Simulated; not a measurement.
# Sn3Co3S12Cu6, r2SCAN: a self-consistent calculation at fixed positions

Program: an electronic-structure code (development build), plane waves with its own PAW datasets. The cell is a slab in vacuum. It was generated, and needn't be a real material.

## Input

Lengths are in Å, energies in eV and positions fractional. Keys for the starting density, mixing and convergence are left out.

```yaml
crystal:
  lattice:
    - [5.382122, 0.0, 0.0]
    - [2.421776, 6.184416, 0.0]
    - [0.0, 0.0, 30.89400176]
  atoms:
    - { symbol: Sn, position: [0.424759, 0.090915, 0.29872586], spin: 0.0 }
    - { symbol: Sn, position: [0.302854, 0.477048, 0.45300055], spin: 0.0 }
    - { symbol: Sn, position: [0.090341, 0.89537, 0.60393711], spin: 0.0 }
    - { symbol: Co, position: [0.90745, 0.260577, 0.37380572], spin: 3.0 }
    - { symbol: Co, position: [0.645949, 0.693519, 0.52682707], spin: -3.0 }
    - { symbol: Co, position: [0.451701, 0.094888, 0.68388677], spin: 3.0 }
    - { symbol: S, position: [0.353426, 0.765472, 0.27513432], spin: 0.0 }
    - { symbol: S, position: [0.213607, 0.136765, 0.43384635], spin: 0.0 }
    - { symbol: S, position: [0.980389, 0.564636, 0.57958634], spin: 0.0 }
    - { symbol: S, position: [0.025377, 0.416594, 0.31512236], spin: 0.0 }
    - { symbol: S, position: [0.856717, 0.789093, 0.47092079], spin: 0.0 }
    - { symbol: S, position: [0.620923, 0.182444, 0.6212734], spin: 0.0 }
    - { symbol: S, position: [0.78823, 0.990321, 0.35939537], spin: 0.0 }
    - { symbol: S, position: [0.582115, 0.396473, 0.50911734], spin: 0.0 }
    - { symbol: S, position: [0.367903, 0.754959, 0.65991209], spin: 0.0 }
    - { symbol: S, position: [0.483859, 0.593082, 0.39342497], spin: 0.0 }
    - { symbol: S, position: [0.219578, 0.028153, 0.53624343], spin: 0.0 }
    - { symbol: S, position: [0.052096, 0.415231, 0.70365576], spin: 0.0 }
    - { symbol: Cu, position: [0.115606, 0.690187, 0.34115629], spin: -1.0 }
    - { symbol: Cu, position: [0.927675, 0.111516, 0.48904273], spin: 1.0 }
    - { symbol: Cu, position: [0.782794, 0.514537, 0.64464387], spin: -1.0 }
    - { symbol: Cu, position: [0.526848, 0.893032, 0.41442263], spin: 1.0 }
    - { symbol: Cu, position: [0.354388, 0.312783, 0.56360205], spin: -1.0 }
    - { symbol: Cu, position: [0.214579, 0.67198, 0.72486569], spin: 1.0 }
kpoints:
  mp_grid: { grid: [4, 3, 1], shift: [0.0, 0.0, 0.0] }
magnetization:
  spin_polarized: true
scf:
  occupations: { method: gaussian, width: 0.0285 }
hamiltonian:
  pseudopotentials: { kind: paw }
  xc: r2scan
efield:
  axis: 3
  dipole_correction: true
basis:
  ecutwfc: 500
```

## Result

- Free energy: -84170.3973 eV per cell, -3507.0999 eV per atom (its zero depends on the PAW datasets)
- Energy extrapolated to zero smearing: -84170.3973 eV per cell
- Valence electrons: 279
- k-points at the start of the run: 7
- Spin: collinear

Electrons near each atom are the smooth valence density's integral over a sphere (radii in Å: Sn 1.40, Co 1.39, S 1.32, Cu 1.40). The spheres may overlap, only waves up to 11 Å⁻¹ are summed, and the values aren't ionic charges. The spin moments are the program's own, from other spheres that don't overlap.

| Atom | Electrons | Spin moment, μB |
|---|---|---|
| Sn 1 | 12.10 | 0.01 |
| Sn 2 | 12.43 | 0.00 |
| Sn 3 | 12.31 | 0.00 |
| Co 4 | 16.43 | 2.25 |
| Co 5 | 16.46 | -2.24 |
| Co 6 | 15.99 | 2.34 |
| S 7 | 5.15 | -0.01 |
| S 8 | 5.71 | 0.03 |
| S 9 | 5.49 | -0.04 |
| S 10 | 5.36 | 0.06 |
| S 11 | 5.40 | -0.06 |
| S 12 | 5.36 | 0.06 |
| S 13 | 5.51 | 0.05 |
| S 14 | 5.74 | -0.04 |
| S 15 | 5.53 | 0.04 |
| S 16 | 5.49 | 0.04 |
| S 17 | 5.54 | -0.03 |
| S 18 | 5.29 | 0.09 |
| Cu 19 | 18.68 | 0.03 |
| Cu 20 | 19.03 | -0.03 |
| Cu 21 | 18.56 | 0.04 |
| Cu 22 | 19.16 | 0.04 |
| Cu 23 | 18.90 | -0.02 |
| Cu 24 | 18.30 | 0.04 |

Long-wave Fourier components of the smooth valence density, as its integral over the cell times exp(-iG·r), in electrons:

| h k l | d, Å | Re | Im |
|---|---|---|---|
| 0 0 1 | 30.894 | -191 | 7.75 |
| 0 0 2 | 15.447 | 25.5 | 1.12 |
| 0 0 3 | 10.298 | 51.7 | -13.0 |
| 0 0 4 | 7.723 | -15.7 | 5.63 |
| 0 1 0 | 6.184 | -2.30 | 8.93 |
| 0 0 5 | 6.179 | -30.1 | 13.9 |
| 0 1 1 | 6.064 | -4.49 | -16.9 |
| 0 1 -1 | 6.064 | 1.79 | 21.8 |
| 0 1 2 | 5.741 | 1.58 | -0.02 |
| 0 1 -2 | 5.741 | 11.7 | -33.9 |
| 0 1 3 | 5.302 | 6.33 | 5.31 |
| 0 1 -3 | 5.302 | -19.1 | 15.8 |
| 0 0 6 | 5.149 | 21.6 | -19.2 |
| 1 0 0 | 5.012 | -5.03 | -24.7 |

This state isn't known to be the ground state.
